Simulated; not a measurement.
# Ca2Sb2Cu2, PBE with spin-orbit coupling: a self-consistent calculation at fixed positions

Program: an electronic-structure code (development build), plane waves with its own PAW datasets. The cell is strained, with displaced atoms. It was generated, and needn't be a real material.

## Input

Lengths are in Å, energies in eV and positions fractional. Keys for the starting density, mixing and convergence are left out.

```yaml
crystal:
  lattice:
    - [4.651203, 0.011962, 0.065796]
    - [-2.315242, 3.889919, -0.071428]
    - [0.120417, -0.081425, 8.024646]
  atoms:
    - { symbol: Ca, position: [0.02607, 0.997108, 0.00208] }
    - { symbol: Ca, position: [0.011565, 0.003695, 0.503676] }
    - { symbol: Sb, position: [0.279983, 0.614435, 0.762985] }
    - { symbol: Sb, position: [0.633125, 0.331214, 0.258068] }
    - { symbol: Cu, position: [0.35735, 0.713277, 0.240366], spin: 1, spin_axis: [0.015, -0.01015, 0.99984] }
    - { symbol: Cu, position: [0.629417, 0.278049, 0.732605], spin: 1, spin_axis: [0.015, -0.01015, 0.99984] }
kpoints:
  mp_grid: { grid: [5, 5, 3], shift: [0.5, 0.0, 0.5] }
magnetization:
  noncollinear: true
  spin_orbit: true
scf:
  occupations: { method: fermi_dirac, width: 0.0139 }
hamiltonian:
  pseudopotentials: { kind: paw_fr }
  xc: pbe
basis:
  ecutwfc: 420
```

## Result

- Free energy: -29862.3236 eV per cell, -4977.0539 eV per atom (its zero depends on the PAW datasets)
- Energy extrapolated to zero smearing: -29862.3236 eV per cell
- Valence electrons: 88
- k-points at the start of the run: 75
- Spin: spinor wavefunctions, with every site's spin moment under 0.01 μB

Electrons near each atom are the smooth valence density's integral over a sphere (radii in Å: Ca 1.40, Sb 1.40, Cu 1.40). The spheres may overlap, only waves up to 11 Å⁻¹ are summed, and the values aren't ionic charges.

| Atom | Electrons |
|---|---|
| Ca 1 | 8.41 |
| Ca 2 | 8.41 |
| Sb 3 | 13.27 |
| Sb 4 | 13.27 |
| Cu 5 | 18.50 |
| Cu 6 | 18.44 |

Long-wave Fourier components of the smooth valence density, as the integral over the cell of the density times exp(-iG·r), in electrons:

| h k l | d, Å | Re | Im |
|---|---|---|---|
| 0 0 1 | 8.021 | -0.46 | -0.01 |
| 0 0 2 | 4.011 | -39.8 | -3.10 |
| 1 0 0 | 4.003 | -17.1 | -5.18 |
| 1 -1 0 | 3.983 | -15.1 | -2.81 |
| 0 1 0 | 3.895 | -6.41 | -2.54 |
| 1 -1 1 | 3.618 | 6.34 | 1.06 |
| 1 0 1 | 3.603 | -5.19 | 0.30 |
| 1 0 -1 | 3.560 | 6.67 | -7.81 |
| 0 1 -1 | 3.532 | -15.2 | 5.60 |
| 1 -1 -1 | 3.518 | -6.34 | 3.88 |
| 0 1 1 | 3.477 | 14.7 | 2.09 |
| 1 -1 2 | 2.877 | 33.2 | 1.12 |
| 1 0 2 | 2.854 | 37.8 | 3.60 |
| 0 1 -2 | 2.823 | 28.1 | 2.66 |

This state isn't known to be the ground state.
